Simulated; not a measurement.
# Sn16P16, LDA: a self-consistent calculation at fixed positions

Program: an electronic-structure code (development build), plane waves with its own PAW datasets. The cell is strained, with displaced atoms. It was generated, and needn't be a real material.

## Input

Lengths are in Å, energies in eV and positions fractional. Keys for the starting density, mixing and convergence are left out.

```yaml
crystal:
  lattice:
    - [-1.948218, 9.737175, 2.969808]
    - [9.691915, 1.949038, 2.933066]
    - [0.010099, 3.880622, -5.887359]
  atoms:
    - { symbol: Sn, position: [0.00551, 0.999786, 0.996221] }
    - { symbol: Sn, position: [0.497526, 0.502387, 0.494479] }
    - { symbol: Sn, position: [0.431011, 0.684569, 0.060185] }
    - { symbol: Sn, position: [0.305792, 0.06739, 0.191979] }
    - { symbol: Sn, position: [0.751338, 0.746256, 0.23978] }
    - { symbol: Sn, position: [0.621474, 0.124772, 0.379455] }
    - { symbol: Sn, position: [0.938409, 0.190131, 0.563676] }
    - { symbol: Sn, position: [0.875994, 0.37256, 0.11809] }
    - { symbol: Sn, position: [0.809752, 0.561105, 0.692842] }
    - { symbol: Sn, position: [0.246333, 0.253211, 0.744274] }
    - { symbol: Sn, position: [0.187607, 0.437612, 0.308956] }
    - { symbol: Sn, position: [0.129699, 0.628484, 0.871059] }
    - { symbol: Sn, position: [0.062313, 0.822047, 0.440448] }
    - { symbol: Sn, position: [0.374206, 0.869604, 0.618299] }
    - { symbol: Sn, position: [0.682927, 0.941076, 0.818172] }
    - { symbol: Sn, position: [0.555442, 0.316797, 0.937787] }
    - { symbol: P, position: [0.071759, 0.206945, 0.210408] }
    - { symbol: P, position: [0.570899, 0.71506, 0.715038] }
    - { symbol: P, position: [0.505414, 0.896641, 0.269604] }
    - { symbol: P, position: [0.386991, 0.270697, 0.410332] }
    - { symbol: P, position: [0.820557, 0.963096, 0.458366] }
    - { symbol: P, position: [0.699755, 0.332939, 0.595008] }
    - { symbol: P, position: [0.634617, 0.530192, 0.155604] }
    - { symbol: P, position: [0.005735, 0.405384, 0.786582] }
    - { symbol: P, position: [0.950442, 0.587518, 0.335235] }
    - { symbol: P, position: [0.88146, 0.775518, 0.903458] }
    - { symbol: P, position: [0.32117, 0.463073, 0.952022] }
    - { symbol: P, position: [0.259415, 0.645441, 0.530653] }
    - { symbol: P, position: [0.194859, 0.841582, 0.08668] }
    - { symbol: P, position: [0.13315, 0.020786, 0.655682] }
    - { symbol: P, position: [0.444733, 0.09215, 0.842803] }
    - { symbol: P, position: [0.753849, 0.155177, 0.033665] }
kpoints:
  mp_grid: { grid: [2, 2, 3], shift: [0.0, 0.5, 0.0] }
magnetization:
  spin_polarized: false
scf:
  occupations: { method: fermi_dirac }
  lower_state_search: "off"
hamiltonian:
  pseudopotentials: { kind: paw }
  xc: lda
basis:
  ecutwfc: 420
```

## Result

- Free energy: -105688.4339 eV per cell, -3302.7636 eV per atom (its zero depends on the PAW datasets)
- Energy extrapolated to zero smearing: -105688.2791 eV per cell
- Valence electrons: 304
- k-points at the start of the run: 6
- Spin: not polarised

Electrons near each atom are the smooth valence density's integral over a sphere (radii in Å: Sn 1.40, P 1.39). The spheres may overlap, only waves up to 11 Å⁻¹ are summed, and the values aren't ionic charges.

| Atom | Electrons |
|---|---|
| Sn 1 | 12.30 |
| Sn 2 | 12.26 |
| Sn 3 | 12.26 |
| Sn 4 | 12.27 |
| Sn 5 | 12.28 |
| Sn 6 | 12.26 |
| Sn 7 | 12.25 |
| Sn 8 | 12.29 |
| Sn 9 | 12.23 |
| Sn 10 | 12.29 |
| Sn 11 | 12.23 |
| Sn 12 | 12.30 |
| Sn 13 | 12.25 |
| Sn 14 | 12.25 |
| Sn 15 | 12.22 |
| Sn 16 | 12.27 |
| P 17 | 4.46 |
| P 18 | 4.42 |
| P 19 | 4.41 |
| P 20 | 4.49 |
| P 21 | 4.39 |
| P 22 | 4.44 |
| P 23 | 4.46 |
| P 24 | 4.49 |
| P 25 | 4.37 |
| P 26 | 4.45 |
| P 27 | 4.46 |
| P 28 | 4.50 |
| P 29 | 4.46 |
| P 30 | 4.50 |
| P 31 | 4.41 |
| P 32 | 4.41 |

Long-wave Fourier components of the smooth valence density, as its integral over the cell times exp(-iG·r), in electrons:

| h k l | d, Å | Re | Im |
|---|---|---|---|
| 0 1 0 | 10.141 | -0.48 | -0.40 |
| 1 0 0 | 9.880 | -0.07 | -2.55 |
| 1 1 0 | 7.565 | 1.92 | -0.99 |
| 0 0 1 | 6.685 | 1.31 | 0.78 |
| 1 -1 0 | 6.672 | 1.29 | 0.24 |
| 1 0 1 | 6.485 | 0.85 | 1.55 |
| 0 1 -1 | 6.050 | -1.32 | 1.88 |
| 1 -1 1 | 5.659 | -0.20 | -1.75 |
| 1 1 1 | 5.286 | -1.50 | 0.85 |
| 0 1 1 | 5.207 | -1.54 | -0.14 |
| 0 2 0 | 5.071 | -0.19 | -0.30 |
| 2 0 0 | 4.940 | -0.46 | -0.78 |
| 1 0 -1 | 4.911 | 0.90 | 0.93 |
| 1 1 -1 | 4.772 | -0.23 | -0.77 |

This state isn't known to be the ground state.
